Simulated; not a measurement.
# Ta2Se8, r2SCAN: a self-consistent calculation at fixed positions

Program: an electronic-structure code (development build), plane waves with its own PAW datasets. The cell is a known structure type with other elements put in, then strained and with its atoms displaced. It was generated, and needn't be a real material.

## Input

Lengths are in Å, energies in eV and positions fractional. Keys for the starting density, mixing and convergence are left out.

```yaml
crystal:
  lattice:
    - [6.038252, -0.005681, -0.055141]
    - [-0.005681, 5.978022, 0.063961]
    - [-0.057638, 0.066858, 6.280551]
  atoms:
    - { symbol: Ta, position: [0.012451, 0.008498, 0.257197] }
    - { symbol: Ta, position: [0.991665, 0.017419, 0.739013] }
    - { symbol: Se, position: [0.130804, 0.322108, 0.998789] }
    - { symbol: Se, position: [0.685687, 0.163469, 0.011474] }
    - { symbol: Se, position: [0.862557, 0.684452, 0.005499] }
    - { symbol: Se, position: [0.326096, 0.871715, 0.996116] }
    - { symbol: Se, position: [0.864746, 0.331429, 0.511919] }
    - { symbol: Se, position: [0.356462, 0.138145, 0.486516] }
    - { symbol: Se, position: [0.131342, 0.672256, 0.488067] }
    - { symbol: Se, position: [0.65674, 0.852291, 0.505701] }
kpoints:
  mp_grid: { grid: [3, 3, 3], shift: [0.5, 0.5, 0.0] }
magnetization:
  spin_polarized: false
scf:
  occupations: { method: fermi_dirac, width: 0.0467 }
  lower_state_search: "off"
hamiltonian:
  pseudopotentials: { kind: paw }
  xc: r2scan
basis:
  ecutwfc: 500
```

## Result

- Free energy: -63718.4656 eV per cell, -6371.8466 eV per atom (its zero depends on the PAW datasets)
- Energy extrapolated to zero smearing: -63718.4538 eV per cell
- Valence electrons: 154
- k-points at the start of the run: 14
- Spin: not polarised

Electrons near each atom are the smooth valence density's integral over a sphere (radii in Å: Ta 1.40, Se 1.40). The spheres may overlap, only waves up to 11 Å⁻¹ are summed, and the values aren't ionic charges.

| Atom | Electrons |
|---|---|
| Ta 1 | 11.30 |
| Ta 2 | 11.25 |
| Se 3 | 15.07 |
| Se 4 | 14.99 |
| Se 5 | 14.99 |
| Se 6 | 14.96 |
| Se 7 | 15.14 |
| Se 8 | 15.02 |
| Se 9 | 15.06 |
| Se 10 | 15.00 |

Long-wave Fourier components of the smooth valence density, as its integral over the cell times exp(-iG·r), in electrons:

| h k l | d, Å | Re | Im |
|---|---|---|---|
| 0 0 1 | 6.279 | -1.12 | -1.79 |
| 1 0 0 | 6.037 | 30.4 | 1.50 |
| 0 1 0 | 5.977 | 30.5 | -2.69 |
| 1 0 -1 | 4.392 | 5.37 | -0.53 |
| 0 1 1 | 4.376 | 0.55 | -2.70 |
| 1 0 1 | 4.313 | 0.73 | 0.27 |
| 0 1 -1 | 4.284 | -0.40 | -1.39 |
| 1 -1 0 | 4.251 | -15.3 | -1.31 |
| 1 1 0 | 4.244 | -12.4 | -3.12 |
| 1 -1 -1 | 3.567 | 5.75 | -0.66 |
| 1 1 1 | 3.520 | 5.06 | -1.32 |
| 1 1 -1 | 3.513 | 0.78 | -2.34 |
| 1 -1 1 | 3.475 | -1.31 | -0.19 |
| 0 0 2 | 3.139 | 74.8 | -0.91 |

This state isn't known to be the ground state.
